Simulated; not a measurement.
# F6ReLi2, PBE with spin-orbit coupling: a self-consistent calculation at fixed positions

Program: an electronic-structure code (development build), plane waves with its own PAW datasets. The cell is a known structure type with other elements put in, at an estimated volume. It was generated, and needn't be a real material.

## Input

Lengths are in Å, energies in eV and positions fractional. Keys for the starting density, mixing and convergence are left out.

```yaml
crystal:
  lattice:
    - [2.575044, 4.460104, 0.0]
    - [-2.575044, 4.460104, 0.0]
    - [0.0, 0.0, 4.039302]
  atoms:
    - { symbol: F, position: [0.1617, 0.6766, 0.7724] }
    - { symbol: F, position: [0.1617, 0.1617, 0.7724] }
    - { symbol: F, position: [0.6766, 0.1617, 0.7724] }
    - { symbol: F, position: [0.8383, 0.3234, 0.2276] }
    - { symbol: F, position: [0.3234, 0.8383, 0.2276] }
    - { symbol: F, position: [0.8383, 0.8383, 0.2276] }
    - { symbol: Re, position: [0.0, 0.0, 0.0] }
    - { symbol: Li, position: [0.3333, 0.3334, 0.3007] }
    - { symbol: Li, position: [0.6667, 0.6666, 0.6993] }
kpoints:
  mp_grid: { grid: [4, 4, 5], shift: [0.0, 0.0, 0.5] }
magnetization:
  noncollinear: true
  spin_orbit: true
scf:
  occupations: { method: cold, width: 0.0235 }
hamiltonian:
  pseudopotentials: { kind: paw_fr }
  xc: pbe
basis:
  ecutwfc: 420
```

## Result

- Free energy: -16149.5861 eV per cell, -1794.3985 eV per atom (its zero depends on the PAW datasets)
- Energy extrapolated to zero smearing: -16149.5855 eV per cell
- Valence electrons: 63
- k-points at the start of the run: 27
- Spin: spinor wavefunctions, with every site's spin moment under 0.01 μB

Electrons near each atom are the smooth valence density's integral over a sphere (radii in Å: F 0.96, Re 1.40, Li 1.40). The spheres may overlap, only waves up to 11 Å⁻¹ are summed, and the values aren't ionic charges.

| Atom | Electrons |
|---|---|
| F 1 | 6.95 |
| F 2 | 6.95 |
| F 3 | 6.95 |
| F 4 | 6.95 |
| F 5 | 6.95 |
| F 6 | 6.95 |
| Re 7 | 18.06 |
| Li 8 | 2.31 |
| Li 9 | 2.31 |

Long-wave Fourier components of the smooth valence density, as its integral over the cell times exp(-iG·r), in electrons:

| h k l | d, Å | Re | Im |
|---|---|---|---|
| 0 1 0 | 4.460 | 16.5 | 0.00 |
| 1 0 0 | 4.460 | 16.5 | 0.00 |
| 1 1 0 | 4.460 | 16.5 | 0.00 |
| 0 0 1 | 4.039 | 14.2 | 0.00 |
| 0 1 1 | 2.994 | 15.5 | 0.00 |
| 0 1 -1 | 2.994 | 3.78 | 0.00 |
| 1 0 1 | 2.994 | 15.5 | 0.00 |
| 1 0 -1 | 2.994 | 3.78 | 0.00 |
| 1 1 1 | 2.994 | 3.78 | 0.00 |
| 1 1 -1 | 2.994 | 15.5 | 0.00 |
| 1 2 0 | 2.575 | 0.39 | 0.00 |
| 1 -1 0 | 2.575 | 0.39 | 0.00 |
| 2 1 0 | 2.575 | 0.39 | 0.00 |
| 0 2 0 | 2.230 | -9.16 | 0.00 |

A later search on this cell and these settings reached a state 65 meV per atom lower, so the state above isn't the ground state.
